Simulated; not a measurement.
# Sb4Be4Na4, PBE: a self-consistent calculation at fixed positions

Program: an electronic-structure code (development build), plane waves with its own PAW datasets. The cell is strained, with displaced atoms. It was generated, and needn't be a real material.

## Input

Lengths are in Å, energies in eV and positions fractional. Keys for the starting density, mixing and convergence are left out.

```yaml
crystal:
  lattice:
    - [6.046258, 3.616808, 0.05792]
    - [-1.983434, 3.561407, -0.0218]
    - [0.089646, -0.004856, 9.228615]
  atoms:
    - { symbol: Sb, position: [0.146032, 0.494724, 0.262255] }
    - { symbol: Sb, position: [0.653674, 0.987434, 0.239859] }
    - { symbol: Sb, position: [0.332599, 0.979313, 0.7431] }
    - { symbol: Sb, position: [0.832777, 0.528359, 0.747415] }
    - { symbol: Be, position: [0.17091, 0.489578, 0.744872] }
    - { symbol: Be, position: [0.666906, 0.995232, 0.757432] }
    - { symbol: Be, position: [0.331855, 0.993985, 0.257047] }
    - { symbol: Be, position: [0.839898, 0.510691, 0.247032] }
    - { symbol: Na, position: [0.007405, 0.009569, 0.996649] }
    - { symbol: Na, position: [0.485276, 0.518654, 0.995375] }
    - { symbol: Na, position: [0.011143, 0.030573, 0.500411] }
    - { symbol: Na, position: [0.499029, 0.514213, 0.488929] }
kpoints:
  mp_grid: { grid: [3, 5, 2], shift: [0.5, 0.5, 0.0] }
magnetization:
  spin_polarized: false
scf:
  occupations: { method: fermi_dirac }
  lower_state_search: "off"
hamiltonian:
  pseudopotentials: { kind: paw }
  xc: pbe
basis:
  ecutwfc: 420
```

## Result

- Free energy: -32256.1725 eV per cell, -2688.0144 eV per atom (its zero depends on the PAW datasets)
- Energy extrapolated to zero smearing: -32256.1714 eV per cell
- Valence electrons: 104
- k-points at the start of the run: 16
- Spin: not polarised

Electrons near each atom are the smooth valence density's integral over a sphere (radii in Å: Sb 1.40, Be 1.31, Na 1.40). The spheres may overlap, only waves up to 11 Å⁻¹ are summed, and the values aren't ionic charges.

| Atom | Electrons |
|---|---|
| Sb 1 | 13.40 |
| Sb 2 | 13.35 |
| Sb 3 | 13.37 |
| Sb 4 | 13.36 |
| Be 5 | 1.97 |
| Be 6 | 1.99 |
| Be 7 | 1.94 |
| Be 8 | 2.06 |
| Na 9 | 8.24 |
| Na 10 | 8.24 |
| Na 11 | 8.27 |
| Na 12 | 8.25 |

Long-wave Fourier components of the smooth valence density, as the integral over the cell of the density times exp(-iG·r), in electrons:

| h k l | d, Å | Re | Im |
|---|---|---|---|
| 0 0 1 | 9.227 | -1.03 | -0.09 |
| 1 0 0 | 7.041 | 0.58 | -1.45 |
| 1 0 1 | 5.643 | -0.49 | 1.39 |
| 1 0 -1 | 5.553 | -1.24 | 1.44 |
| 0 0 2 | 4.614 | -21.2 | 0.80 |
| 0 1 0 | 4.074 | -0.02 | 3.66 |
| 1 0 2 | 3.889 | 1.61 | -1.09 |
| 1 0 -2 | 3.830 | -2.31 | -2.65 |
| 0 1 -1 | 3.743 | 3.92 | 0.58 |
| 0 1 1 | 3.712 | -1.25 | 1.69 |
| 1 1 0 | 3.575 | 2.89 | -4.83 |
| 2 0 0 | 3.521 | 9.95 | -2.02 |
| 1 -1 0 | 3.480 | 6.13 | 2.53 |
| 1 1 -1 | 3.335 | -28.4 | -0.33 |

This state isn't known to be the ground state.
